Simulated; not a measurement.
# F8Sc2Li2, r2SCAN: a self-consistent calculation at fixed positions

Program: an electronic-structure code (development build), plane waves with its own PAW datasets. The cell is strained, with displaced atoms. It was generated, and needn't be a real material.

## Input

Lengths are in Å, energies in eV and positions fractional. Keys for the starting density, mixing and convergence are left out.

```yaml
crystal:
  lattice:
    - [0.019454, 5.099443, 0.120105]
    - [4.962148, 0.019454, 0.008606]
    - [2.482096, 2.437972, -4.927451]
  atoms:
    - { symbol: F, position: [0.126195, 0.341836, 0.867124] }
    - { symbol: F, position: [0.881714, 0.970221, 0.371011] }
    - { symbol: F, position: [0.411848, 0.783399, 0.919059] }
    - { symbol: F, position: [0.269009, 0.631465, 0.444181] }
    - { symbol: F, position: [0.879177, 0.705381, 0.050756] }
    - { symbol: F, position: [0.162208, 0.057569, 0.617303] }
    - { symbol: F, position: [0.510101, 0.26281, 0.039807] }
    - { symbol: F, position: [0.802711, 0.369433, 0.576476] }
    - { symbol: Sc, position: [0.883329, 0.648124, 0.722521] }
    - { symbol: Sc, position: [0.116108, 0.380316, 0.246471] }
    - { symbol: Li, position: [0.407342, 0.116681, 0.774539] }
    - { symbol: Li, position: [0.577656, 0.867902, 0.311289] }
kpoints:
  mp_grid: { grid: [4, 4, 4], shift: [0.5, 0.5, 0.0] }
magnetization:
  spin_polarized: false
scf:
  occupations: { method: fermi_dirac }
  lower_state_search: "off"
hamiltonian:
  pseudopotentials: { kind: paw }
  xc: r2scan
basis:
  ecutwfc: 500
```

## Result

- Free energy: -11190.7699 eV per cell, -932.5642 eV per atom (its zero depends on the PAW datasets)
- Energy extrapolated to zero smearing: -11190.7699 eV per cell
- Valence electrons: 84
- k-points at the start of the run: 32
- Spin: not polarised

Electrons near each atom are the smooth valence density's integral over a sphere (radii in Å: F 0.96, Sc 1.40, Li 1.40). The spheres may overlap, only waves up to 11 Å⁻¹ are summed, and the values aren't ionic charges.

| Atom | Electrons |
|---|---|
| F 1 | 6.78 |
| F 2 | 6.80 |
| F 3 | 6.81 |
| F 4 | 6.81 |
| F 5 | 6.76 |
| F 6 | 6.76 |
| F 7 | 6.76 |
| F 8 | 6.82 |
| Sc 9 | 9.81 |
| Sc 10 | 9.65 |
| Li 11 | 5.29 |
| Li 12 | 4.11 |

Long-wave Fourier components of the smooth valence density, as its integral over the cell times exp(-iG·r), in electrons:

| h k l | d, Å | Re | Im |
|---|---|---|---|
| 0 0 1 | 4.987 | -0.28 | 4.87 |
| 1 0 0 | 4.628 | 14.9 | -4.87 |
| 1 0 1 | 4.452 | -10.8 | -0.52 |
| 0 1 0 | 4.448 | -8.24 | 0.75 |
| 0 1 1 | 4.437 | -5.03 | -0.86 |
| 1 1 1 | 3.568 | -0.53 | 1.22 |
| 1 -1 0 | 3.541 | -0.56 | 0.47 |
| 1 1 0 | 2.953 | -11.8 | -0.04 |
| 1 -1 -1 | 2.931 | -12.1 | -1.74 |
| 1 1 2 | 2.854 | 12.3 | 4.61 |
| 1 0 -1 | 2.848 | -10.0 | -1.70 |
| 1 -1 1 | 2.846 | 14.4 | -6.24 |
| 0 1 -1 | 2.766 | -3.26 | 1.06 |
| 0 1 2 | 2.758 | -7.12 | 5.54 |

This state isn't known to be the ground state.
